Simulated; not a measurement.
# Ga2H4Cl2F2, PBEsol with spin-orbit coupling: a self-consistent calculation at fixed positions

Program: an electronic-structure code (development build), plane waves with its own PAW datasets. The cell is a known structure type with other elements put in, at an estimated volume. It was generated, and needn't be a real material.

## Input

Lengths are in Å, energies in eV and positions fractional. Keys for the starting density, mixing and convergence are left out.

```yaml
crystal:
  lattice:
    - [7.213099, 0.0, 0.0]
    - [0.0, 4.420736, 0.0]
    - [-1.671773, 0.0, 5.083244]
  atoms:
    - { symbol: Ga, position: [0.1916, 0.8602, 0.3506] }
    - { symbol: Ga, position: [0.8084, 0.3602, 0.6494] }
    - { symbol: H, position: [0.15, 0.6089, 0.292] }
    - { symbol: H, position: [0.85, 0.1089, 0.708] }
    - { symbol: H, position: [0.265, 0.894, 0.572] }
    - { symbol: H, position: [0.735, 0.394, 0.428] }
    - { symbol: Cl, position: [0.3661, 0.9939, 0.1699] }
    - { symbol: Cl, position: [0.6339, 0.4939, 0.8301] }
    - { symbol: F, position: [0.014, 0.0425, 0.2628] }
    - { symbol: F, position: [0.986, 0.5425, 0.7372] }
kpoints:
  mp_grid: { grid: [3, 4, 4], shift: [0.0, 0.5, 0.5] }
magnetization:
  noncollinear: true
  spin_orbit: true
scf:
  occupations: { method: cold, width: 0.0101 }
hamiltonian:
  pseudopotentials: { kind: paw_fr }
  xc: pbesol
total_charge: -1
basis:
  ecutwfc: 420
```

## Result

- Free energy: -11254.0305 eV per cell, -1125.4030 eV per atom (its zero depends on the PAW datasets)
- Energy extrapolated to zero smearing: -11254.0304 eV per cell
- Valence electrons: 59
- k-points at the start of the run: 12
- Spin: spinor wavefunctions, with every site's spin moment under 0.01 μB

Electrons near each atom are the smooth valence density's integral over a sphere (radii in Å: Ga 1.40, H 0.66, Cl 1.28, F 0.96). The spheres may overlap, only waves up to 11 Å⁻¹ are summed, and the values aren't ionic charges.

| Atom | Electrons |
|---|---|
| Ga 1 | 16.04 |
| Ga 2 | 16.04 |
| H 3 | 0.99 |
| H 4 | 0.99 |
| H 5 | 1.01 |
| H 6 | 1.01 |
| Cl 7 | 6.50 |
| Cl 8 | 6.50 |
| F 9 | 7.03 |
| F 10 | 7.03 |

Long-wave Fourier components of the smooth valence density, as its integral over the cell times exp(-iG·r), in electrons:

| h k l | d, Å | Re | Im |
|---|---|---|---|
| 1 0 0 | 6.852 | 14.6 | 0.00 |
| 0 0 1 | 5.083 | -10.9 | 0.00 |
| 1 0 -1 | 4.876 | 16.1 | 0.00 |
| 1 1 0 | 3.715 | 16.3 | -19.8 |
| 1 -1 0 | 3.715 | -16.3 | -19.8 |
| 1 0 1 | 3.582 | -30.0 | 0.00 |
| 2 0 0 | 3.426 | -6.02 | 0.00 |
| 2 0 -1 | 3.371 | 15.4 | 0.00 |
| 0 1 1 | 3.336 | 9.60 | -26.1 |
| 0 1 -1 | 3.336 | -9.60 | 26.1 |
| 1 1 -1 | 3.275 | -10.7 | 13.9 |
| 1 -1 -1 | 3.275 | 10.7 | 13.9 |
| 1 1 1 | 2.783 | -6.90 | -4.29 |
| 1 -1 1 | 2.783 | 6.90 | -4.29 |

A later search on this cell and these settings reached a lower state, so the state above isn't the ground state.
